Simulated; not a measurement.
# Ge2Se2O8, r2SCAN: a self-consistent calculation at fixed positions

Program: an electronic-structure code (development build), plane waves with its own PAW datasets. The cell is a known structure type with other elements put in, at an estimated volume. It was generated, and needn't be a real material.

## Input

Lengths are in Å, energies in eV and positions fractional. Keys for the starting density, mixing and convergence are left out.

```yaml
crystal:
  lattice:
    - [3.65506, 3.65506, 0.0]
    - [3.65506, -3.65506, 0.0]
    - [0.0, 0.0, -7.204146]
  atoms:
    - { symbol: Ge, position: [0.183, 0.817, 0.75] }
    - { symbol: Ge, position: [0.817, 0.183, 0.25] }
    - { symbol: Se, position: [0.327, 0.327, 0.0] }
    - { symbol: Se, position: [0.673, 0.673, 0.5] }
    - { symbol: O, position: [0.635, 0.277, 0.035] }
    - { symbol: O, position: [0.365, 0.723, 0.535] }
    - { symbol: O, position: [0.277, 0.635, 0.965] }
    - { symbol: O, position: [0.723, 0.365, 0.465] }
    - { symbol: O, position: [0.233, 0.163, 0.818] }
    - { symbol: O, position: [0.767, 0.837, 0.318] }
    - { symbol: O, position: [0.163, 0.233, 0.182] }
    - { symbol: O, position: [0.837, 0.767, 0.682] }
kpoints:
  mp_grid: { grid: [4, 4, 3], shift: [0.0, 0.0, 0.5] }
magnetization:
  spin_polarized: false
scf:
  occupations: { method: methfessel_paxton, width: 0.0103 }
  lower_state_search: "off"
hamiltonian:
  pseudopotentials: { kind: paw }
  xc: r2scan
basis:
  ecutwfc: 500
```

## Result

- Free energy: -24094.4728 eV per cell, -2007.8727 eV per atom (its zero depends on the PAW datasets)
- Energy extrapolated to zero smearing: -24094.4728 eV per cell
- Valence electrons: 108
- k-points at the start of the run: 14
- Spin: not polarised

Electrons near each atom are the smooth valence density's integral over a sphere (radii in Å: Ge 1.40, Se 1.40, O 0.95). The spheres may overlap, only waves up to 11 Å⁻¹ are summed, and the values aren't ionic charges.

| Atom | Electrons |
|---|---|
| Ge 1 | 13.82 |
| Ge 2 | 13.82 |
| Se 3 | 18.52 |
| Se 4 | 18.52 |
| O 5 | 5.90 |
| O 6 | 5.90 |
| O 7 | 5.90 |
| O 8 | 5.90 |
| O 9 | 5.90 |
| O 10 | 5.90 |
| O 11 | 5.90 |
| O 12 | 5.90 |

Long-wave Fourier components of the smooth valence density, as its integral over the cell times exp(-iG·r), in electrons:

| h k l | d, Å | Re | Im |
|---|---|---|---|
| 0 1 0 | 5.169 | -4.99 | 0.00 |
| 1 0 0 | 5.169 | -4.99 | 0.00 |
| 0 1 1 | 4.200 | -25.4 | -32.3 |
| 0 1 -1 | 4.200 | 25.4 | -32.3 |
| 1 0 1 | 4.200 | 25.4 | -32.3 |
| 1 0 -1 | 4.200 | -25.4 | -32.3 |
| 1 -1 0 | 3.655 | 14.9 | 0.00 |
| 1 1 0 | 3.655 | 8.81 | 0.00 |
| 0 0 2 | 3.602 | 7.25 | 0.00 |
| 1 -1 1 | 3.260 | 18.9 | 0.00 |
| 1 -1 -1 | 3.260 | -18.9 | 0.00 |
| 1 1 1 | 3.260 | 0.00 | 23.1 |
| 1 1 -1 | 3.260 | 0.00 | 23.1 |
| 0 1 2 | 2.955 | -27.9 | 0.91 |

This state isn't known to be the ground state.
